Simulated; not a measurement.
# Li2SnAu, PBE0: a self-consistent calculation at fixed positions

Program: an electronic-structure code (development build), plane waves with its own PAW datasets. The cell is a known structure type with other elements put in, at an estimated volume. It was generated, and needn't be a real material.

## Input

Lengths are in Å, energies in eV and positions fractional. Keys for the starting density, mixing and convergence are left out.

```yaml
crystal:
  lattice:
    - [0.0, 3.259356, 3.259356]
    - [3.259356, 0.0, 3.259356]
    - [3.259356, 3.259356, 0.0]
  atoms:
    - { symbol: Li, position: [0.25, 0.25, 0.25] }
    - { symbol: Li, position: [0.75, 0.75, 0.75] }
    - { symbol: Sn, position: [0.5, 0.5, 0.5] }
    - { symbol: Au, position: [0.0, 0.0, 0.0] }
kpoints:
  mp_grid: { grid: [3, 3, 3], shift: [0, 0, 0] }
magnetization:
  spin_polarized: false
scf:
  occupations: { method: fermi_dirac, width: 0.0591 }
hamiltonian:
  pseudopotentials: { kind: paw }
  xc: pbe0
basis:
  ecutwfc: 420
```

## Result

The hybrid ran on the mesh above. Its free energy and density were then corrected to a 5×5×5 mesh, by adding the change that a PBE run showed between the two meshes.

- Free energy: -19588.2073 eV per cell, -4897.0518 eV per atom (its zero depends on the PAW datasets)
- Valence electrons: 39
- k-points at the start of the run: 4
- Spin: not polarised

Electrons near each atom are the smooth valence density's integral over a sphere (radii in Å: Li 1.40, Sn 1.40, Au 1.40). The spheres may overlap, only waves up to 11 Å⁻¹ are summed, and the values aren't ionic charges.

| Atom | Electrons |
|---|---|
| Li 1 | 2.86 |
| Li 2 | 2.86 |
| Sn 3 | 12.18 |
| Au 4 | 17.79 |

Long-wave Fourier components of the smooth valence density, as the integral over the cell of the density times exp(-iG·r), in electrons:

| h k l | d, Å | Re | Im |
|---|---|---|---|
| 0 0 1 | 3.764 | 4.23 | 0.00 |
| 0 1 0 | 3.764 | 4.23 | 0.00 |
| 1 0 0 | 3.764 | 4.23 | 0.00 |
| 1 1 1 | 3.764 | 4.23 | 0.00 |
| 0 1 1 | 3.259 | 17.4 | 0.00 |
| 1 0 1 | 3.259 | 17.4 | 0.00 |
| 1 1 0 | 3.259 | 17.4 | 0.00 |
| 0 1 -1 | 2.305 | 18.1 | 0.00 |
| 1 0 -1 | 2.305 | 18.1 | 0.00 |
| 1 1 2 | 2.305 | 18.1 | 0.00 |
| 1 2 1 | 2.305 | 18.1 | 0.00 |
| 1 -1 0 | 2.305 | 18.1 | 0.00 |
| 2 1 1 | 2.305 | 18.1 | 0.00 |
| 0 1 2 | 1.966 | 1.74 | 0.00 |

This state isn't known to be the ground state.
